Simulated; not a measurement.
# NbN, PBEsol +U with spin-orbit coupling: a self-consistent calculation at fixed positions

Program: an electronic-structure code (development build), plane waves with its own PAW datasets. The cell is a known structure type with other elements put in, at an estimated volume. It was generated, and needn't be a real material.

## Input

Lengths are in Å, energies in eV and positions fractional. Keys for the starting density, mixing and convergence are left out.

```yaml
crystal:
  lattice:
    - [0.0, 2.1886926, 2.1886926]
    - [2.1886926, 0.0, 2.1886926]
    - [2.1886926, 2.1886926, 0.0]
  atoms:
    - { symbol: Nb, position: [0.0, 0.0, 0.0] }
    - { symbol: "N", position: [0.5, 0.5, 0.5] }
kpoints:
  mp_grid: { grid: [7, 7, 7], shift: [0.0, 0.0, 0.0] }
magnetization:
  noncollinear: true
  spin_orbit: true
scf:
  occupations: { method: fermi_dirac }
hamiltonian:
  pseudopotentials: { kind: paw_fr }
  xc: pbesol
  hubbard:
    projectors: all-electron-ortho-atomic
    sites: [{ species: Nb, l: d, u_eff: 2.49 }]
basis:
  ecutwfc: 420
```

## Result

- Free energy: -4874.3239 eV per cell, -2437.1620 eV per atom (its zero depends on the PAW datasets)
- Energy extrapolated to zero smearing: -4874.3102 eV per cell
- Valence electrons: 18
- k-points at the start of the run: 20
- Spin: spinor wavefunctions, with every site's spin moment under 0.01 μB

Electrons near each atom are the smooth valence density's integral over a sphere (radii in Å: Nb 1.40, N 1.02). The spheres may overlap, only waves up to 11 Å⁻¹ are summed, and the values aren't ionic charges.

| Atom | Electrons |
|---|---|
| Nb 1 | 11.80 |
| N 2 | 5.11 |

Eigenvalues of the Hubbard occupation matrices (spin and orbital together):

- Nb 1 4d: 0.32 0.32 0.32 0.32 0.42 0.42 0.46 0.46 0.46 0.46

Long-wave Fourier components of the smooth valence density, as its integral over the cell times exp(-iG·r), in electrons:

| h k l | d, Å | Re | Im |
|---|---|---|---|
| 0 0 1 | 2.527 | 2.56 | 0.00 |
| 0 1 0 | 2.527 | 2.56 | 0.00 |
| 1 0 0 | 2.527 | 2.56 | 0.00 |
| 1 1 1 | 2.527 | 2.56 | 0.00 |
| 0 1 1 | 2.189 | 6.76 | 0.00 |
| 1 0 1 | 2.189 | 6.76 | 0.00 |
| 1 1 0 | 2.189 | 6.76 | 0.00 |
| 1 2 1 | 1.548 | 3.12 | 0.00 |
| 2 1 1 | 1.548 | 3.12 | 0.00 |
| 0 1 -1 | 1.548 | 3.12 | 0.00 |
| 1 0 -1 | 1.548 | 3.12 | 0.00 |
| 1 1 2 | 1.548 | 3.12 | 0.00 |
| 1 -1 0 | 1.548 | 3.12 | 0.00 |
| 0 1 2 | 1.320 | 0.41 | 0.00 |

This state isn't known to be the ground state.
